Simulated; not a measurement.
# NaCl4, r2SCAN: a self-consistent calculation at fixed positions

Program: an electronic-structure code (development build), plane waves with its own PAW datasets. The system is an isolated atom, molecule or cluster in a periodic box.

## Input

Lengths are in Å, energies in eV and positions fractional. Keys for the starting density, mixing and convergence are left out.

```yaml
crystal:
  lattice:
    - [14.447386, 0.0, 0.0]
    - [0.0, 14.447386, 0.0]
    - [0.0, 0.0, 14.447386]
  atoms:
    - { symbol: Na, position: [0.5, 0.5, 0.5] }
    - { symbol: Cl, position: [0.59957929, 0.59957929, 0.59957929] }
    - { symbol: Cl, position: [0.59957929, 0.40042071, 0.40042071] }
    - { symbol: Cl, position: [0.40042071, 0.59957929, 0.40042071] }
    - { symbol: Cl, position: [0.40042071, 0.40042071, 0.59957929] }
kpoints:
  mp_grid: { grid: [1, 1, 1], shift: [0.0, 0.0, 0.0] }
magnetization:
  spin_polarized: true
scf:
  occupations: { method: fermi_dirac }
hamiltonian:
  pseudopotentials: { kind: paw }
  xc: r2scan
basis:
  ecutwfc: 500
```

## Result

- Free energy: -5822.2405 eV per cell, -1164.4481 eV per atom (its zero depends on the PAW datasets)
- Energy extrapolated to zero smearing: -5822.1308 eV per cell
- Valence electrons: 37
- k-points at the start of the run: 1 (the crystal's symmetry wasn't imposed)
- Spin: collinear
- Total spin moment of the cell: about -3.0 μB

Electrons near each atom are the smooth valence density's integral over a sphere (radii in Å: Na 1.40, Cl 1.28). The spheres may overlap, only waves up to 11 Å⁻¹ are summed, and the values aren't ionic charges. The spin moments are the program's own, from other spheres that don't overlap.

| Atom | Electrons | Spin moment, μB |
|---|---|---|
| Na 1 | 8.50 | 0.00 |
| Cl 2 | 5.95 | -0.56 |
| Cl 3 | 5.95 | -0.56 |
| Cl 4 | 5.95 | -0.56 |
| Cl 5 | 5.95 | -0.56 |

Long-wave Fourier components of the smooth valence density, as its integral over the cell times exp(-iG·r), in electrons:

| h k l | d, Å | Re | Im |
|---|---|---|---|
| 0 0 1 | 14.447 | -30.8 | 0.00 |
| 0 1 0 | 14.447 | -30.8 | 0.00 |
| 1 0 0 | 14.447 | -30.8 | 0.00 |
| 0 1 1 | 10.216 | 25.9 | -0.01 |
| 0 1 -1 | 10.216 | 25.9 | -0.01 |
| 1 0 1 | 10.216 | 25.9 | 0.00 |
| 1 0 -1 | 10.216 | 25.9 | 0.00 |
| 1 1 0 | 10.216 | 25.9 | 0.01 |
| 1 -1 0 | 10.216 | 25.9 | -0.01 |
| 1 1 1 | 8.341 | -22.0 | -5.20 |
| 1 1 -1 | 8.341 | -22.0 | 5.20 |
| 1 -1 1 | 8.341 | -22.0 | 5.20 |
| 1 -1 -1 | 8.341 | -22.0 | -5.20 |
| 0 0 2 | 7.224 | 16.0 | 0.00 |

This state isn't known to be the ground state.
